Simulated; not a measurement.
# Dy2Mg6, PBE +U: a self-consistent calculation at fixed positions

Program: an electronic-structure code (development build), plane waves with its own PAW datasets. The cell is strained, with displaced atoms. It was generated, and needn't be a real material.

## Input

Lengths are in Å, energies in eV and positions fractional. Keys for the starting density, mixing and convergence are left out.

```yaml
crystal:
  lattice:
    - [-4.172746, 7.483583, 3.818359]
    - [3.858427, -0.104775, 3.71359]
    - [3.745032, 3.523624, 0.00862]
  atoms:
    - { symbol: Dy, position: [0.002289, 0.988297, 0.013553], spin: 5.0 }
    - { symbol: Dy, position: [0.491497, 0.500319, 0.99377], spin: -5.0 }
    - { symbol: Mg, position: [0.128878, 0.371655, 0.24274] }
    - { symbol: Mg, position: [0.629568, 0.876127, 0.236505] }
    - { symbol: Mg, position: [0.384245, 0.133252, 0.755247] }
    - { symbol: Mg, position: [0.875783, 0.619098, 0.752374] }
    - { symbol: Mg, position: [0.242344, 0.740859, 0.514519] }
    - { symbol: Mg, position: [0.746808, 0.242172, 0.52045] }
kpoints:
  mp_grid: { grid: [2, 4, 4], shift: [0.5, 0.0, 0.0] }
magnetization:
  spin_polarized: true
scf:
  occupations: { method: fermi_dirac }
hamiltonian:
  pseudopotentials: { kind: paw }
  xc: pbe
  hubbard:
    projectors: all-electron-ortho-atomic
    sites: [{ species: Dy, l: f, u_eff: 4.46 }]
basis:
  ecutwfc: 420
```

## Result

- Free energy: -32752.7226 eV per cell, -4094.0903 eV per atom (its zero depends on the PAW datasets)
- Energy extrapolated to zero smearing: -32752.6046 eV per cell
- Valence electrons: 100
- k-points at the start of the run: 16
- Spin: collinear
- Total spin moment of the cell: about 0.0 μB

Electrons near each atom are the smooth valence density's integral over a sphere (radii in Å: Dy 1.40, Mg 1.40). The spheres may overlap, only waves up to 11 Å⁻¹ are summed, and the values aren't ionic charges. The spin moments are the program's own, from other spheres that don't overlap.

| Atom | Electrons | Spin moment, μB |
|---|---|---|
| Dy 1 | 17.73 | 4.83 |
| Dy 2 | 17.74 | -4.82 |
| Mg 3 | 8.90 | 0.01 |
| Mg 4 | 8.88 | -0.01 |
| Mg 5 | 8.90 | -0.01 |
| Mg 6 | 8.88 | 0.01 |
| Mg 7 | 8.81 | 0.00 |
| Mg 8 | 8.81 | 0.00 |

Long-wave Fourier components of the smooth valence density, as its integral over the cell times exp(-iG·r), in electrons:

| h k l | d, Å | Re | Im |
|---|---|---|---|
| 1 0 0 | 8.957 | -0.02 | -0.87 |
| 0 1 1 | 4.531 | 1.06 | -1.38 |
| 0 1 0 | 4.506 | -0.47 | 0.51 |
| 2 0 0 | 4.478 | 14.8 | 0.06 |
| 1 -1 0 | 4.396 | 14.6 | -0.19 |
| 1 0 1 | 4.341 | -1.19 | -3.14 |
| 1 1 1 | 4.239 | 12.4 | 1.42 |
| 0 0 1 | 4.222 | 15.7 | 1.12 |
| 1 -1 -1 | 3.873 | 13.5 | 3.19 |
| 1 1 0 | 3.735 | 13.0 | 3.86 |
| 2 0 1 | 3.652 | 12.7 | 0.96 |
| 2 -1 0 | 3.554 | -0.16 | -2.97 |
| 1 0 -1 | 3.450 | 0.01 | 1.22 |
| 2 1 1 | 3.380 | 0.62 | -1.50 |

This state isn't known to be the ground state. An open f shell has many self-consistent states, and a run often ends in a higher one.
